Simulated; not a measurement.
# SnTl2Cl6, a composed functional: a self-consistent calculation at fixed positions

Program: an electronic-structure code (development build), plane waves with its own PAW datasets. The cell is strained, with displaced atoms. It was generated, and needn't be a real material.

## Input

Lengths are in Å, energies in eV and positions fractional. Keys for the starting density, mixing and convergence are left out.

```yaml
crystal:
  lattice:
    - [0.097911, 5.094578, 5.006183]
    - [4.990624, 0.129925, 4.974169]
    - [5.017123, 5.089062, 0.103427]
  atoms:
    - { symbol: Sn, position: [0.968124, 0.987581, 0.978319] }
    - { symbol: Tl, position: [0.21936, 0.303691, 0.229555] }
    - { symbol: Tl, position: [0.782316, 0.76221, 0.725343] }
    - { symbol: Cl, position: [0.722174, 0.213489, 0.251235] }
    - { symbol: Cl, position: [0.260067, 0.748972, 0.230507] }
    - { symbol: Cl, position: [0.222068, 0.73276, 0.812995] }
    - { symbol: Cl, position: [0.68959, 0.285735, 0.765903] }
    - { symbol: Cl, position: [0.222193, 0.211435, 0.797011] }
    - { symbol: Cl, position: [0.77685, 0.74349, 0.218916] }
kpoints:
  mp_grid: { grid: [3, 3, 3], shift: [0.5, 0.5, 0.5] }
magnetization:
  spin_polarized: false
scf:
  occupations: { method: fermi_dirac, width: 0.0448 }
  lower_state_search: "off"
hamiltonian:
  pseudopotentials: { kind: paw }
  xc: { exchange: r2scan, correlation: pbe }
basis:
  ecutwfc: 500
```

## Result

- Free energy: -35462.8717 eV per cell, -3940.3191 eV per atom (its zero depends on the PAW datasets)
- Energy extrapolated to zero smearing: -35462.8717 eV per cell
- Valence electrons: 82
- k-points at the start of the run: 14
- Spin: not polarised

Electrons near each atom are the smooth valence density's integral over a sphere (radii in Å: Sn 1.40, Tl 1.40, Cl 1.28). The spheres may overlap, only waves up to 11 Å⁻¹ are summed, and the values aren't ionic charges.

| Atom | Electrons |
|---|---|
| Sn 1 | 12.62 |
| Tl 2 | 11.11 |
| Tl 3 | 11.08 |
| Cl 4 | 6.25 |
| Cl 5 | 6.23 |
| Cl 6 | 6.46 |
| Cl 7 | 6.24 |
| Cl 8 | 6.26 |
| Cl 9 | 6.42 |

Long-wave Fourier components of the smooth valence density, as its integral over the cell times exp(-iG·r), in electrons:

| h k l | d, Å | Re | Im |
|---|---|---|---|
| 1 1 1 | 5.869 | 12.8 | 4.92 |
| 1 0 0 | 5.718 | 14.8 | 1.76 |
| 0 0 1 | 5.709 | 17.4 | 0.72 |
| 0 1 0 | 5.670 | 9.29 | 1.84 |
| 1 0 1 | 5.024 | 1.75 | -1.66 |
| 0 1 1 | 4.953 | 1.94 | 3.89 |
| 1 1 0 | 4.937 | 1.90 | 9.81 |
| 1 1 2 | 3.572 | 16.0 | 6.16 |
| 2 1 1 | 3.570 | 14.2 | 4.05 |
| 1 2 1 | 3.521 | 15.8 | -4.94 |
| 1 -1 0 | 3.485 | 15.6 | 0.76 |
| 0 1 -1 | 3.475 | 15.3 | -3.32 |
| 1 0 -1 | 3.473 | 16.8 | -3.93 |
| 2 1 2 | 3.069 | 12.9 | 6.35 |

This state isn't known to be the ground state.
